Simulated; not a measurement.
# LaPb, PBE: a self-consistent calculation at fixed positions

Program: an electronic-structure code (development build), plane waves with its own PAW datasets. The cell is a known structure type with other elements put in, then strained and with its atoms displaced. It was generated, and needn't be a real material.

## Input

Lengths are in Å, energies in eV and positions fractional. Keys for the starting density, mixing and convergence are left out.

```yaml
crystal:
  lattice:
    - [-0.109526, 3.215712, 3.191304]
    - [3.119406, -0.057985, 3.139764]
    - [3.122933, 3.167699, -0.061513]
  atoms:
    - { symbol: La, position: [0.98432, 0.993583, 0.976713] }
    - { symbol: Pb, position: [0.508092, 0.508611, 0.560657] }
kpoints:
  mp_grid: { grid: [5, 5, 5], shift: [0.5, 0.5, 0.0] }
magnetization:
  spin_polarized: false
scf:
  occupations: { method: fermi_dirac }
  lower_state_search: "off"
hamiltonian:
  pseudopotentials: { kind: paw }
  xc: pbe
basis:
  ecutwfc: 420
```

## Result

- Free energy: -18156.7730 eV per cell, -9078.3865 eV per atom (its zero depends on the PAW datasets)
- Energy extrapolated to zero smearing: -18156.7373 eV per cell
- Valence electrons: 25
- k-points at the start of the run: 63
- Spin: not polarised

Electrons near each atom are the smooth valence density's integral over a sphere (radii in Å: La 1.40, Pb 1.40). The spheres may overlap, only waves up to 11 Å⁻¹ are summed, and the values aren't ionic charges.

| Atom | Electrons |
|---|---|
| La 1 | 8.30 |
| Pb 2 | 12.28 |

Long-wave Fourier components of the smooth valence density, as its integral over the cell times exp(-iG·r), in electrons:

| h k l | d, Å | Re | Im |
|---|---|---|---|
| 1 0 0 | 3.773 | -3.70 | 1.01 |
| 0 0 1 | 3.698 | -3.08 | 4.19 |
| 0 1 0 | 3.692 | -3.67 | 0.71 |
| 1 1 1 | 3.603 | -2.86 | 5.67 |
| 1 0 1 | 3.219 | 11.6 | -2.33 |
| 1 1 0 | 3.195 | 12.3 | -0.24 |
| 0 1 1 | 3.173 | 11.4 | -2.57 |
| 1 -1 0 | 2.298 | 7.52 | 0.15 |
| 1 0 -1 | 2.292 | 7.20 | 1.59 |
| 0 1 -1 | 2.272 | 7.09 | 1.43 |
| 2 1 1 | 2.263 | 6.44 | -1.82 |
| 1 1 2 | 2.223 | 5.12 | -2.97 |
| 1 2 1 | 2.212 | 6.20 | -1.91 |
| 2 0 1 | 1.960 | -2.31 | 2.31 |

This state isn't known to be the ground state.
